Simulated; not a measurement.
# ZrGaNi2, revPBE: a self-consistent calculation at fixed positions

Program: an electronic-structure code (development build), plane waves with its own PAW datasets. The cell is a known structure type with other elements put in, at an estimated volume, with no exact symmetry. It was generated, and needn't be a real material.

## Input

Lengths are in Å, energies in eV and positions fractional. Keys for the starting density, mixing and convergence are left out.

```yaml
crystal:
  lattice:
    - [-0.000998, 3.10859, 3.106147]
    - [3.112455, 0.000143, 3.105006]
    - [3.110545, 3.105539, 0.002052]
  atoms:
    - { symbol: Zr, position: [0.496639, 0.473436, 0.419465] }
    - { symbol: Ga, position: [0.065457, 0.949133, 0.984461] }
    - { symbol: Ni, position: [0.334759, 0.188932, 0.202949], spin: 1.65, spin_axis: [0.0, 0.0, 1.0] }
    - { symbol: Ni, position: [0.714151, 0.753795, 0.794019], spin: 1.65, spin_axis: [0.86603, 0.0, -0.5] }
kpoints:
  mp_grid: { grid: [5, 5, 5], shift: [0.5, 0.0, 0.0] }
magnetization:
  noncollinear: true
  spin_orbit: false
scf:
  occupations: { method: fermi_dirac, width: 0.0371 }
hamiltonian:
  pseudopotentials: { kind: paw }
  xc: revpbe
basis:
  ecutwfc: 420
```

## Result

The moments were held by a constraint that the input above leaves out: spin_locking {"lock_directions": true}.

- Free energy: -19663.2476 eV per cell, -4915.8119 eV per atom (its zero depends on the PAW datasets)
- Energy extrapolated to zero smearing: -19663.2416 eV per cell
- Valence electrons: 61
- k-points at the start of the run: 63
- Spin: spinor wavefunctions, with every site's spin moment under 0.01 μB

Electrons near each atom are the smooth valence density's integral over a sphere (radii in Å: Zr 1.40, Ga 1.40, Ni 1.38). The spheres may overlap, only waves up to 11 Å⁻¹ are summed, and the values aren't ionic charges.

| Atom | Electrons |
|---|---|
| Zr 1 | 10.34 |
| Ga 2 | 12.23 |
| Ni 3 | 17.78 |
| Ni 4 | 17.92 |

Long-wave Fourier components of the smooth valence density, as the integral over the cell of the density times exp(-iG·r), in electrons:

| h k l | d, Å | Re | Im |
|---|---|---|---|
| 1 0 0 | 3.591 | -8.84 | -2.48 |
| 1 1 1 | 3.589 | 1.23 | -4.65 |
| 0 1 0 | 3.589 | 8.28 | 3.01 |
| 0 0 1 | 3.586 | 12.0 | -2.44 |
| 0 1 1 | 3.112 | -10.7 | 3.06 |
| 1 0 1 | 3.107 | -13.2 | 4.26 |
| 1 1 0 | 3.104 | -12.0 | -0.42 |
| 1 -1 0 | 2.200 | 27.0 | -11.7 |
| 1 2 1 | 2.198 | 30.4 | 9.77 |
| 1 1 2 | 2.198 | 29.5 | 5.11 |
| 1 0 -1 | 2.198 | 27.3 | -8.22 |
| 2 1 1 | 2.197 | 31.2 | -2.99 |
| 0 1 -1 | 2.195 | 32.8 | 4.24 |
| 1 -1 -1 | 1.876 | 16.5 | -8.17 |
